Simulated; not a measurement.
# Ru2Ir4S8, a composed functional +U: a self-consistent calculation at fixed positions

Program: an electronic-structure code (development build), plane waves with its own PAW datasets. The cell is a known structure type with other elements put in, then strained and with its atoms displaced. It was generated, and needn't be a real material.

## Input

Lengths are in Å, energies in eV and positions fractional. Keys for the starting density, mixing and convergence are left out.

```yaml
crystal:
  lattice:
    - [0.002142, 6.82692, 0.021908]
    - [6.797542, 0.002142, -0.001848]
    - [3.401191, 3.398533, -4.959813]
  atoms:
    - { symbol: Ru, position: [0.013608, 0.994113, 0.991912] }
    - { symbol: Ru, position: [0.777402, 0.264181, 0.469274] }
    - { symbol: Ir, position: [0.904457, 0.646471, 0.72325] }
    - { symbol: Ir, position: [0.362418, 0.637549, 0.231901] }
    - { symbol: Ir, position: [0.369392, 0.615818, 0.747102] }
    - { symbol: Ir, position: [0.35601, 0.101511, 0.272438] }
    - { symbol: S, position: [0.625081, 0.37407, 0.255833] }
    - { symbol: S, position: [0.160341, 0.422912, 0.702522] }
    - { symbol: S, position: [0.142923, 0.38895, 0.225869] }
    - { symbol: S, position: [0.12003, 0.908856, 0.74075] }
    - { symbol: S, position: [0.104732, 0.858375, 0.281235] }
    - { symbol: S, position: [0.597292, 0.356686, 0.811972] }
    - { symbol: S, position: [0.628597, 0.861159, 0.279775] }
    - { symbol: S, position: [0.607118, 0.830993, 0.773072] }
kpoints:
  mp_grid: { grid: [3, 3, 4], shift: [0.5, 0.0, 0.0] }
magnetization:
  spin_polarized: false
scf:
  occupations: { method: gaussian, width: 0.1082 }
  lower_state_search: "off"
hamiltonian:
  pseudopotentials: { kind: paw }
  xc: { exchange: { rpw86: 0.14, rpbe: 0.86 }, correlation: lda }
  hubbard:
    projectors: all-electron-ortho-atomic
    sites:
      - { species: Ir, l: d, u_eff: 2.89 }
      - { species: Ru, l: d, u_eff: 2.38 }
basis:
  ecutwfc: 420
```

## Result

- Free energy: -67445.2360 eV per cell, -4817.5169 eV per atom (its zero depends on the PAW datasets)
- Energy extrapolated to zero smearing: -67445.2187 eV per cell
- Valence electrons: 148
- k-points at the start of the run: 19
- Spin: not polarised

Electrons near each atom are the smooth valence density's integral over a sphere (radii in Å: Ru 1.40, Ir 1.40, S 1.32). The spheres may overlap, only waves up to 11 Å⁻¹ are summed, and the values aren't ionic charges.

| Atom | Electrons |
|---|---|
| Ru 1 | 16.08 |
| Ru 2 | 15.71 |
| Ir 3 | 16.37 |
| Ir 4 | 16.35 |
| Ir 5 | 16.50 |
| Ir 6 | 16.32 |
| S 7 | 5.73 |
| S 8 | 5.92 |
| S 9 | 6.00 |
| S 10 | 6.30 |
| S 11 | 6.03 |
| S 12 | 5.59 |
| S 13 | 5.68 |
| S 14 | 5.77 |

Eigenvalues of the Hubbard occupation matrices (for one spin):

- Ru 1 4d: 0.59 0.64 0.76 0.86 0.89
- Ru 2 4d: 0.60 0.62 0.66 0.89 0.93
- Ir 3 5d: 0.58 0.60 0.92 0.94 0.95
- Ir 4 5d: 0.57 0.60 0.94 0.94 0.95
- Ir 5 5d: 0.58 0.59 0.93 0.94 0.95
- Ir 6 5d: 0.60 0.61 0.91 0.94 0.95

Long-wave Fourier components of the smooth valence density, as its integral over the cell times exp(-iG·r), in electrons:

| h k l | d, Å | Re | Im |
|---|---|---|---|
| 1 0 0 | 5.644 | -1.75 | -13.8 |
| 0 1 1 | 5.612 | -8.97 | -7.84 |
| 1 0 1 | 5.611 | -7.86 | 5.70 |
| 0 1 0 | 5.609 | -6.57 | 12.0 |
| 0 0 1 | 4.970 | -3.09 | -2.22 |
| 1 1 1 | 4.818 | -1.89 | 1.09 |
| 1 -1 0 | 4.815 | -0.63 | -0.60 |
| 1 -1 -1 | 3.467 | 21.7 | -3.80 |
| 1 1 0 | 3.467 | 22.7 | 0.19 |
| 1 1 2 | 3.452 | 22.3 | 0.39 |
| 1 -1 1 | 3.450 | 21.1 | 6.65 |
| 2 0 1 | 3.413 | 21.2 | 3.44 |
| 0 2 1 | 3.399 | 21.9 | 1.89 |
| 1 0 -1 | 2.988 | 16.2 | -22.9 |

This state isn't known to be the ground state.
